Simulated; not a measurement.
# F5Eu, a composed functional: a self-consistent calculation at fixed positions

Program: an electronic-structure code (development build), plane waves with its own PAW datasets. The cell is a known structure type with other elements put in, then strained and with its atoms displaced. It was generated, and needn't be a real material.

## Input

Lengths are in Å, energies in eV and positions fractional. Keys for the starting density, mixing and convergence are left out.

```yaml
crystal:
  lattice:
    - [2.591369, 4.348227, 0.105003]
    - [-2.395071, 4.234895, 0.05365]
    - [0.041334, 0.073727, 3.848454]
  atoms:
    - { symbol: F, position: [0.48815, 0.503829, 0.486377] }
    - { symbol: F, position: [0.509862, 0.996202, 0.492124] }
    - { symbol: F, position: [0.003391, 0.494457, 0.50339] }
    - { symbol: Eu, position: [0.003292, 0.992559, 0.965921] }
    - { symbol: F, position: [0.333773, 0.325682, 0.999307] }
    - { symbol: F, position: [0.658159, 0.67862, 0.006509] }
kpoints:
  mp_grid: { grid: [4, 4, 5], shift: [0.5, 0.5, 0.0] }
magnetization:
  spin_polarized: false
scf:
  occupations: { method: fermi_dirac }
  lower_state_search: standard
hamiltonian:
  pseudopotentials: { kind: paw }
  xc: { exchange: r2scan, correlation: pbe }
basis:
  ecutwfc: 500
```

## Result

- Free energy: -12815.2880 eV per cell, -2135.8813 eV per atom (its zero depends on the PAW datasets)
- Energy extrapolated to zero smearing: -12815.1128 eV per cell
- Valence electrons: 52
- k-points at the start of the run: 40
- Spin: not polarised

Electrons near each atom are the smooth valence density's integral over a sphere (radii in Å: F 0.96, Eu 1.40). The spheres may overlap, only waves up to 11 Å⁻¹ are summed, and the values aren't ionic charges.

| Atom | Electrons |
|---|---|
| F 1 | 6.52 |
| F 2 | 6.50 |
| F 3 | 6.54 |
| Eu 4 | 14.14 |
| F 5 | 6.55 |
| F 6 | 6.54 |

Long-wave Fourier components of the smooth valence density, as its integral over the cell times exp(-iG·r), in electrons:

| h k l | d, Å | Re | Im |
|---|---|---|---|
| 1 0 0 | 4.394 | -0.84 | -0.64 |
| 1 1 0 | 4.286 | -1.05 | 0.70 |
| 0 1 0 | 4.225 | -0.10 | 0.72 |
| 0 0 1 | 3.846 | 5.08 | 1.53 |
| 1 0 1 | 2.947 | 9.07 | 2.78 |
| 1 1 1 | 2.917 | 8.57 | 1.55 |
| 0 1 1 | 2.846 | 9.60 | 2.50 |
| 1 0 -1 | 2.843 | 8.30 | -3.02 |
| 0 1 -1 | 2.842 | 9.31 | -1.69 |
| 1 1 -1 | 2.811 | 8.69 | -1.94 |
| 2 1 0 | 2.528 | 12.8 | -0.66 |
| 1 -1 0 | 2.491 | 12.6 | 1.00 |
| 1 2 0 | 2.432 | 12.3 | 0.73 |
| 2 0 0 | 2.197 | 15.8 | -0.55 |

This state isn't known to be the ground state.
